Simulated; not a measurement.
# Mo2HgO2, PBE: a self-consistent calculation at fixed positions

Program: an electronic-structure code (development build), plane waves with its own PAW datasets. The cell is a known structure type with other elements put in, at an estimated volume. It was generated, and needn't be a real material.

## Input

Lengths are in Å, energies in eV and positions fractional. Keys for the starting density, mixing and convergence are left out.

```yaml
crystal:
  lattice:
    - [0.0, 3.380715, 0.0]
    - [3.380715, 0.0, 0.0]
    - [1.690358, 1.690358, -5.973056]
  atoms:
    - { symbol: Mo, position: [0.331, 0.331, 0.338] }
    - { symbol: Mo, position: [0.669, 0.669, 0.662] }
    - { symbol: Hg, position: [0.0, 0.0, 0.0] }
    - { symbol: O, position: [0.141, 0.141, 0.718] }
    - { symbol: O, position: [0.859, 0.859, 0.282] }
kpoints:
  mp_grid: { grid: [6, 6, 3], shift: [0.0, 0.0, 0.0] }
magnetization:
  spin_polarized: false
scf:
  occupations: { method: fermi_dirac }
  lower_state_search: "off"
hamiltonian:
  pseudopotentials: { kind: paw }
  xc: pbe
basis:
  ecutwfc: 420
```

## Result

- Free energy: -24847.8589 eV per cell, -4969.5718 eV per atom (its zero depends on the PAW datasets)
- Energy extrapolated to zero smearing: -24847.7461 eV per cell
- Valence electrons: 60
- k-points at the start of the run: 34
- Spin: not polarised

Electrons near each atom are the smooth valence density's integral over a sphere (radii in Å: Mo 1.40, Hg 1.40, O 0.95). The spheres may overlap, only waves up to 11 Å⁻¹ are summed, and the values aren't ionic charges.

| Atom | Electrons |
|---|---|
| Mo 1 | 12.41 |
| Mo 2 | 12.41 |
| Hg 3 | 20.29 |
| O 4 | 5.96 |
| O 5 | 5.96 |

Long-wave Fourier components of the smooth valence density, as its integral over the cell times exp(-iG·r), in electrons:

| h k l | d, Å | Re | Im |
|---|---|---|---|
| 0 0 1 | 5.973 | 2.82 | 0.00 |
| 0 1 0 | 3.253 | 10.8 | 0.00 |
| 0 1 1 | 3.253 | 10.8 | 0.00 |
| 1 0 0 | 3.253 | 10.8 | 0.00 |
| 1 0 1 | 3.253 | 10.8 | 0.00 |
| 0 0 2 | 2.986 | -2.22 | 0.00 |
| 0 1 2 | 2.577 | 16.7 | 0.00 |
| 1 0 2 | 2.577 | 16.7 | 0.00 |
| 0 1 -1 | 2.577 | 16.7 | 0.00 |
| 1 0 -1 | 2.577 | 16.7 | 0.00 |
| 1 1 1 | 2.390 | 28.8 | 0.00 |
| 1 -1 0 | 2.390 | 28.8 | 0.00 |
| 1 1 0 | 2.219 | 2.20 | 0.00 |
| 1 1 2 | 2.219 | 2.19 | 0.00 |

This state isn't known to be the ground state.
